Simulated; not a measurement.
# Ag2GeSe4, r2SCAN: a self-consistent calculation at fixed positions

Program: an electronic-structure code (development build), plane waves with its own PAW datasets. The cell is a known structure type with other elements put in, at an estimated volume. It was generated, and needn't be a real material.

## Input

Lengths are in Å, energies in eV and positions fractional. Keys for the starting density, mixing and convergence are left out.

```yaml
crystal:
  lattice:
    - [0.0, 5.548023, 0.0]
    - [5.548023, 0.0, 0.0]
    - [2.774012, 2.774012, -5.499525]
  atoms:
    - { symbol: Ag, position: [0.75, 0.25, 0.5] }
    - { symbol: Ag, position: [0.5, 0.5, 0.0] }
    - { symbol: Ge, position: [0.25, 0.75, 0.5] }
    - { symbol: Se, position: [0.1197, 0.6891, 0.2354] }
    - { symbol: Se, position: [0.3109, 0.3551, 0.7646] }
    - { symbol: Se, position: [0.6449, 0.0755, 0.2354] }
    - { symbol: Se, position: [0.9245, 0.8803, 0.7646] }
kpoints:
  mp_grid: { grid: [4, 4, 4], shift: [0.0, 0.0, 0.0] }
magnetization:
  spin_polarized: false
scf:
  occupations: { method: fermi_dirac, width: 0.0206 }
  lower_state_search: "off"
hamiltonian:
  pseudopotentials: { kind: paw }
  xc: r2scan
basis:
  ecutwfc: 500
```

## Result

- Free energy: -41423.8350 eV per cell, -5917.6907 eV per atom (its zero depends on the PAW datasets)
- Energy extrapolated to zero smearing: -41423.8289 eV per cell
- Valence electrons: 116
- k-points at the start of the run: 14
- Spin: not polarised

Electrons near each atom are the smooth valence density's integral over a sphere (radii in Å: Ag 1.40, Ge 1.40, Se 1.40). The spheres may overlap, only waves up to 11 Å⁻¹ are summed, and the values aren't ionic charges.

| Atom | Electrons |
|---|---|
| Ag 1 | 18.10 |
| Ag 2 | 18.08 |
| Ge 3 | 13.27 |
| Se 4 | 15.03 |
| Se 5 | 15.03 |
| Se 6 | 15.03 |
| Se 7 | 15.03 |

Long-wave Fourier components of the smooth valence density, as its integral over the cell times exp(-iG·r), in electrons:

| h k l | d, Å | Re | Im |
|---|---|---|---|
| 0 0 1 | 5.500 | -7.03 | 0.00 |
| 0 1 1 | 4.954 | -7.45 | -0.66 |
| 0 1 0 | 4.954 | -7.45 | 0.66 |
| 1 0 0 | 4.954 | -7.45 | -0.66 |
| 1 0 1 | 4.954 | -7.45 | 0.66 |
| 1 1 1 | 3.923 | -9.44 | 0.00 |
| 1 -1 0 | 3.923 | -9.44 | 0.00 |
| 1 -1 1 | 3.194 | 36.4 | 42.0 |
| 1 -1 -1 | 3.194 | 36.4 | -42.0 |
| 1 1 2 | 3.194 | 36.4 | -42.0 |
| 1 1 0 | 3.194 | 36.4 | 42.0 |
| 0 1 2 | 3.059 | -18.5 | -7.92 |
| 0 1 -1 | 3.059 | -18.5 | 7.92 |
| 1 0 2 | 3.059 | -18.5 | 7.92 |

This state isn't known to be the ground state.
